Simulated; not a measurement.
# Re2O12Ti2Sr4, PBE +U: a self-consistent calculation at fixed positions

Program: an electronic-structure code (development build), plane waves with its own PAW datasets. The cell is a known structure type with other elements put in, at an estimated volume. It was generated, and needn't be a real material.

## Input

Lengths are in Å, energies in eV and positions fractional. Keys for the starting density, mixing and convergence are left out.

```yaml
crystal:
  lattice:
    - [2.76529845, 8.29589534, -3.93300831]
    - [5.53059689, 0.0, 0.0]
    - [-2.76529845, 2.76529845, 3.93300831]
  atoms:
    - { symbol: Re, position: [0.0, 0.0, 0.0] }
    - { symbol: Re, position: [0.5, 0.0, 0.5] }
    - { symbol: O, position: [0.1233, 0.2466, 0.1233] }
    - { symbol: O, position: [0.6233, 0.2466, 0.6233] }
    - { symbol: O, position: [0.1233, 0.7534, 0.1233] }
    - { symbol: O, position: [0.6233, 0.7534, 0.6233] }
    - { symbol: O, position: [0.3767, 0.7534, 0.3767] }
    - { symbol: O, position: [0.8767, 0.7534, 0.8767] }
    - { symbol: O, position: [0.3767, 0.2466, 0.3767] }
    - { symbol: O, position: [0.8767, 0.2466, 0.8767] }
    - { symbol: Ti, position: [0.25, 0.5, 0.25] }
    - { symbol: Ti, position: [0.75, 0.5, 0.75] }
    - { symbol: O, position: [0.37645, 0.2471, 0.87065] }
    - { symbol: O, position: [0.87645, 0.2471, 0.37065] }
    - { symbol: O, position: [0.12355, 0.7529, 0.62935] }
    - { symbol: O, position: [0.62355, 0.7529, 0.12935] }
    - { symbol: Sr, position: [0.125, 0.25, 0.625] }
    - { symbol: Sr, position: [0.625, 0.25, 0.125] }
    - { symbol: Sr, position: [0.375, 0.75, 0.875] }
    - { symbol: Sr, position: [0.875, 0.75, 0.375] }
kpoints:
  mp_grid: { grid: [2, 4, 4], shift: [0.5, 0.0, 0.5] }
magnetization:
  spin_polarized: true
scf:
  occupations: { method: fermi_dirac }
hamiltonian:
  pseudopotentials: { kind: paw }
  xc: pbe
  hubbard:
    projectors: all-electron-ortho-atomic
    sites: [{ species: Re, l: d, u_eff: 1.58 }]
basis:
  ecutwfc: 420
```

## Result

- Free energy: -47740.2552 eV per cell, -2387.0128 eV per atom (its zero depends on the PAW datasets)
- Energy extrapolated to zero smearing: -47740.1952 eV per cell
- Valence electrons: 166
- k-points at the start of the run: 16 (the crystal's symmetry wasn't imposed)
- Spin: collinear
- Total spin moment of the cell: about 0.0 μB

Electrons near each atom are the smooth valence density's integral over a sphere (radii in Å: Re 1.40, O 0.95, Ti 1.40, Sr 1.40). The spheres may overlap, only waves up to 11 Å⁻¹ are summed, and the values aren't ionic charges. The spin moments are the program's own, from other spheres that don't overlap.

| Atom | Electrons | Spin moment, μB |
|---|---|---|
| Re 1 | 14.75 | 0.95 |
| Re 2 | 14.75 | -0.95 |
| O 3 | 5.79 | 0.04 |
| O 4 | 5.79 | -0.04 |
| O 5 | 5.79 | 0.04 |
| O 6 | 5.79 | -0.04 |
| O 7 | 5.79 | -0.04 |
| O 8 | 5.79 | 0.04 |
| O 9 | 5.79 | -0.04 |
| O 10 | 5.79 | 0.04 |
| Ti 11 | 11.85 | 0.00 |
| Ti 12 | 11.85 | 0.00 |
| O 13 | 5.78 | -0.04 |
| O 14 | 5.78 | 0.04 |
| O 15 | 5.78 | 0.04 |
| O 16 | 5.78 | -0.04 |
| Sr 17 | 8.06 | 0.00 |
| Sr 18 | 8.06 | 0.00 |
| Sr 19 | 8.06 | 0.00 |
| Sr 20 | 8.06 | 0.00 |

Long-wave Fourier components of the smooth valence density, as its integral over the cell times exp(-iG·r), in electrons:

| h k l | d, Å | Re | Im |
|---|---|---|---|
| 1 0 1 | 4.524 | 4.96 | 0.00 |
| 1 1 -1 | 4.524 | 4.96 | 0.00 |
| 2 0 0 | 4.524 | 4.94 | 0.00 |
| 0 1 0 | 4.524 | 4.96 | 0.00 |
| 1 0 -1 | 3.933 | 33.8 | 0.00 |
| 1 -1 1 | 3.911 | 33.8 | 0.00 |
| 2 1 0 | 3.911 | 33.8 | 0.00 |
| 0 1 -2 | 2.773 | 28.0 | 0.00 |
| 3 1 -1 | 2.773 | 28.1 | 0.00 |
| 1 1 1 | 2.773 | 28.0 | 0.00 |
| 2 -1 0 | 2.773 | 28.1 | 0.00 |
| 3 0 1 | 2.765 | 28.0 | 0.00 |
| 1 2 -1 | 2.765 | 27.9 | 0.00 |
| 2 1 -2 | 2.369 | 0.35 | 0.00 |

This state isn't known to be the ground state.
